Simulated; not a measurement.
# Rh2O4, PBE +U: a self-consistent calculation at fixed positions

Program: an electronic-structure code (development build), plane waves with its own PAW datasets. The cell is a known structure type with other elements put in, at an estimated volume. It was generated, and needn't be a real material.

## Input

Lengths are in Å, energies in eV and positions fractional. Keys for the starting density, mixing and convergence are left out.

```yaml
crystal:
  lattice:
    - [4.64877139, 0.0, 0.0]
    - [0.0, 4.64877139, 0.0]
    - [0.0, 0.0, 3.05587767]
  symmetry: { detect: false, time_reversal: true }
  atoms:
    - { symbol: Rh, position: [0.0, 0.0, 0.0], spin: 5.0 }
    - { symbol: Rh, position: [0.5, 0.5, 0.5], spin: -5.0 }
    - { symbol: O, position: [0.304, 0.304, 0.0] }
    - { symbol: O, position: [0.696, 0.696, 0.0] }
    - { symbol: O, position: [0.804, 0.196, 0.5] }
    - { symbol: O, position: [0.196, 0.804, 0.5] }
kpoints:
  mp_grid: { grid: [4, 4, 6], shift: [0.0, 0.0, 0.5] }
magnetization:
  spin_polarized: true
scf:
  occupations: { method: gaussian, width: 0.0451 }
  lower_state_search: "off"
hamiltonian:
  pseudopotentials: { kind: paw }
  xc: pbe
  hubbard:
    projectors: all-electron-ortho-atomic
    sites: [{ l: d, u_eff: 3.21, site: 0 }, { l: d, u_eff: 3.21, site: 1 }]
basis:
  ecutwfc: 420
```

## Result

- Free energy: -15065.6415 eV per cell, -2510.9402 eV per atom (its zero depends on the PAW datasets)
- Energy extrapolated to zero smearing: -15065.6404 eV per cell
- Valence electrons: 58
- k-points at the start of the run: 48
- Spin: collinear
- Total spin moment of the cell: about -1.8 μB

Electrons near each atom are the smooth valence density's integral over a sphere (radii in Å: Rh 1.40, O 0.95). The spheres may overlap, only waves up to 11 Å⁻¹ are summed, and the values aren't ionic charges. The spin moments are the program's own, from other spheres that don't overlap.

| Atom | Electrons | Spin moment, μB |
|---|---|---|
| Rh 1 | 16.75 | -0.33 |
| Rh 2 | 16.75 | -0.33 |
| O 3 | 5.65 | -0.22 |
| O 4 | 5.65 | -0.22 |
| O 5 | 5.65 | -0.22 |
| O 6 | 5.65 | -0.22 |

Long-wave Fourier components of the smooth valence density, as its integral over the cell times exp(-iG·r), in electrons:

| h k l | d, Å | Re | Im |
|---|---|---|---|
| 1 1 0 | 3.287 | 24.5 | 0.00 |
| 1 -1 0 | 3.287 | 24.5 | 0.00 |
| 0 1 1 | 2.554 | 13.0 | 0.00 |
| 0 1 -1 | 2.554 | 13.0 | 0.00 |
| 1 0 1 | 2.554 | 13.0 | 0.00 |
| 1 0 -1 | 2.554 | 13.0 | 0.00 |
| 0 2 0 | 2.324 | 5.36 | 0.00 |
| 2 0 0 | 2.324 | 5.36 | 0.00 |
| 1 1 1 | 2.238 | -12.1 | 0.00 |
| 1 1 -1 | 2.238 | -12.1 | 0.00 |
| 1 -1 1 | 2.238 | 12.1 | 0.00 |
| 1 -1 -1 | 2.238 | 12.1 | 0.00 |
| 1 2 0 | 2.079 | 7.45 | 0.00 |
| 1 -2 0 | 2.079 | -7.45 | 0.00 |

This state isn't known to be the ground state.
